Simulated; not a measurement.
# KAuF5, r2SCAN0: a self-consistent calculation at fixed positions

Program: an electronic-structure code (development build), plane waves with its own PAW datasets. The cell is a crystal's, with a point defect. It was generated, and needn't be a real material.

## Input

Lengths are in Å, energies in eV and positions fractional. Keys for the starting density, mixing and convergence are left out.

```yaml
crystal:
  lattice:
    - [3.737615, 2.247055, 2.418242]
    - [-3.727448, 2.275404, 2.377457]
    - [0.029634, -4.34745, 2.242538]
  atoms:
    - { symbol: K, position: [0.505084, 0.501685, 0.501895] }
    - { symbol: Au, position: [0.013557, 0.003542, 0.9848] }
    - { symbol: F, position: [0.953949, 0.296894, 0.31581] }
    - { symbol: F, position: [0.304573, 0.941983, 0.286712] }
    - { symbol: F, position: [0.0692, 0.704951, 0.756038] }
    - { symbol: F, position: [0.707439, 0.687714, 0.02328] }
    - { symbol: F, position: [0.74661, 0.082883, 0.696372] }
kpoints:
  mp_grid: { grid: [2, 2, 2], shift: [0, 0, 0] }
magnetization:
  spin_polarized: false
scf:
  occupations: { method: fermi_dirac }
hamiltonian:
  pseudopotentials: { kind: paw }
  xc: r2scan0
basis:
  ecutwfc: 500
```

## Result

The hybrid ran on the mesh above. Its free energy and density were then corrected to a 4×4×4 mesh, by adding the change that an r2SCAN run showed between the two meshes.

- Free energy: -18743.9868 eV per cell, -2677.7124 eV per atom (its zero depends on the PAW datasets)
- Valence electrons: 63
- k-points at the start of the run: 8
- Spin: not polarised

Electrons near each atom are the smooth valence density's integral over a sphere (radii in Å: K 1.40, Au 1.40, F 0.96). The spheres may overlap, only waves up to 11 Å⁻¹ are summed, and the values aren't ionic charges.

| Atom | Electrons |
|---|---|
| K 1 | 7.83 |
| Au 2 | 18.38 |
| F 3 | 6.69 |
| F 4 | 6.70 |
| F 5 | 6.84 |
| F 6 | 6.61 |
| F 7 | 6.73 |

Long-wave Fourier components of the smooth valence density, as its integral over the cell times exp(-iG·r), in electrons:

| h k l | d, Å | Re | Im |
|---|---|---|---|
| 1 0 0 | 4.846 | 16.2 | 4.71 |
| 0 1 0 | 4.815 | 13.7 | 4.79 |
| 0 0 1 | 4.701 | 8.41 | 0.79 |
| 0 1 -1 | 3.805 | 20.1 | 7.34 |
| 1 0 -1 | 3.779 | 22.3 | -0.42 |
| 1 -1 0 | 3.732 | 10.8 | -0.59 |
| 1 1 0 | 3.168 | 16.3 | -5.82 |
| 1 0 1 | 3.077 | 8.08 | 5.87 |
| 0 1 1 | 3.047 | 7.50 | 8.31 |
| 1 1 -1 | 3.046 | 21.9 | -7.40 |
| 1 -1 1 | 2.942 | 14.0 | -3.47 |
| 1 -1 -1 | 2.904 | 14.3 | -4.12 |
| 2 0 0 | 2.423 | 7.58 | -2.47 |
| 0 2 0 | 2.407 | 7.73 | -4.70 |

This state isn't known to be the ground state.
